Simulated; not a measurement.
# Yb2Si2O7, r2SCAN +U: a self-consistent calculation at fixed positions

Program: an electronic-structure code (development build), plane waves with its own PAW datasets. The cell is disordered. It was generated, and needn't be a real material.

## Input

Lengths are in Å, energies in eV and positions fractional. Keys for the starting density, mixing and convergence are left out.

```yaml
crystal:
  lattice:
    - [5.141236, -1.089271, -1.161381]
    - [-0.327907, 6.205866, 2.091977]
    - [1.038816, 0.190406, 4.43734]
  atoms:
    - { symbol: Yb, position: [0.505418, 0.211361, 0.960268] }
    - { symbol: Yb, position: [0.011267, 0.111232, 0.509053] }
    - { symbol: Si, position: [0.843403, 0.814533, 0.153727] }
    - { symbol: Si, position: [0.371266, 0.714926, 0.211864] }
    - { symbol: O, position: [0.993049, 0.428286, 0.996234] }
    - { symbol: O, position: [0.522838, 0.89578, 0.742411] }
    - { symbol: O, position: [0.609875, 0.711506, 0.576805] }
    - { symbol: O, position: [0.209422, 0.763028, 0.632531] }
    - { symbol: O, position: [0.87357, 0.540874, 0.541092] }
    - { symbol: O, position: [0.816809, 0.625404, 0.865765] }
    - { symbol: O, position: [0.185913, 0.478478, 0.647757] }
kpoints:
  mp_grid: { grid: [4, 3, 4], shift: [0.0, 0.5, 0.0] }
magnetization:
  spin_polarized: false
scf:
  occupations: { method: fermi_dirac }
hamiltonian:
  pseudopotentials: { kind: paw }
  xc: r2scan
  hubbard:
    projectors: all-electron-ortho-atomic
    sites: [{ species: Yb, l: f, u_eff: 6.99 }]
basis:
  ecutwfc: 500
```

## Result

- Free energy: -32846.5815 eV per cell, -2986.0529 eV per atom (its zero depends on the PAW datasets)
- Energy extrapolated to zero smearing: -32846.5090 eV per cell
- Valence electrons: 98
- k-points at the start of the run: 26
- Spin: not polarised

Electrons near each atom are the smooth valence density's integral over a sphere (radii in Å: Yb 1.40, Si 1.40, O 0.95). The spheres may overlap, only waves up to 11 Å⁻¹ are summed, and the values aren't ionic charges.

| Atom | Electrons |
|---|---|
| Yb 1 | 22.05 |
| Yb 2 | 22.11 |
| Si 3 | 3.43 |
| Si 4 | 3.29 |
| O 5 | 5.46 |
| O 6 | 5.52 |
| O 7 | 5.54 |
| O 8 | 5.43 |
| O 9 | 5.48 |
| O 10 | 5.48 |
| O 11 | 5.49 |

Eigenvalues of the Hubbard occupation matrices (for one spin):

- Yb 1 4f: 0.99 0.99 1.00 1.00 1.00 1.00 1.00
- Yb 2 4f: 0.99 0.99 0.99 0.99 1.00 1.00 1.00

Long-wave Fourier components of the smooth valence density, as its integral over the cell times exp(-iG·r), in electrons:

| h k l | d, Å | Re | Im |
|---|---|---|---|
| 0 1 0 | 5.830 | 5.63 | -12.5 |
| 1 0 0 | 5.086 | 5.14 | 2.58 |
| 1 -1 0 | 4.662 | 0.32 | -3.04 |
| 0 0 1 | 4.263 | -6.55 | 22.9 |
| 0 1 1 | 4.232 | -11.2 | -15.5 |
| 1 0 1 | 3.471 | -29.8 | 0.28 |
| 1 -1 -1 | 3.469 | -20.7 | -22.4 |
| 1 1 0 | 3.331 | -6.66 | -2.76 |
| 1 0 -1 | 3.096 | -29.5 | 9.40 |
| 1 1 1 | 3.073 | -19.3 | 19.8 |
| 1 -2 0 | 2.986 | 19.2 | 9.67 |
| 0 1 -1 | 2.974 | -3.70 | -9.53 |
| 0 2 1 | 2.943 | -12.7 | 10.2 |
| 0 2 0 | 2.915 | -9.05 | -21.9 |

This state isn't known to be the ground state.
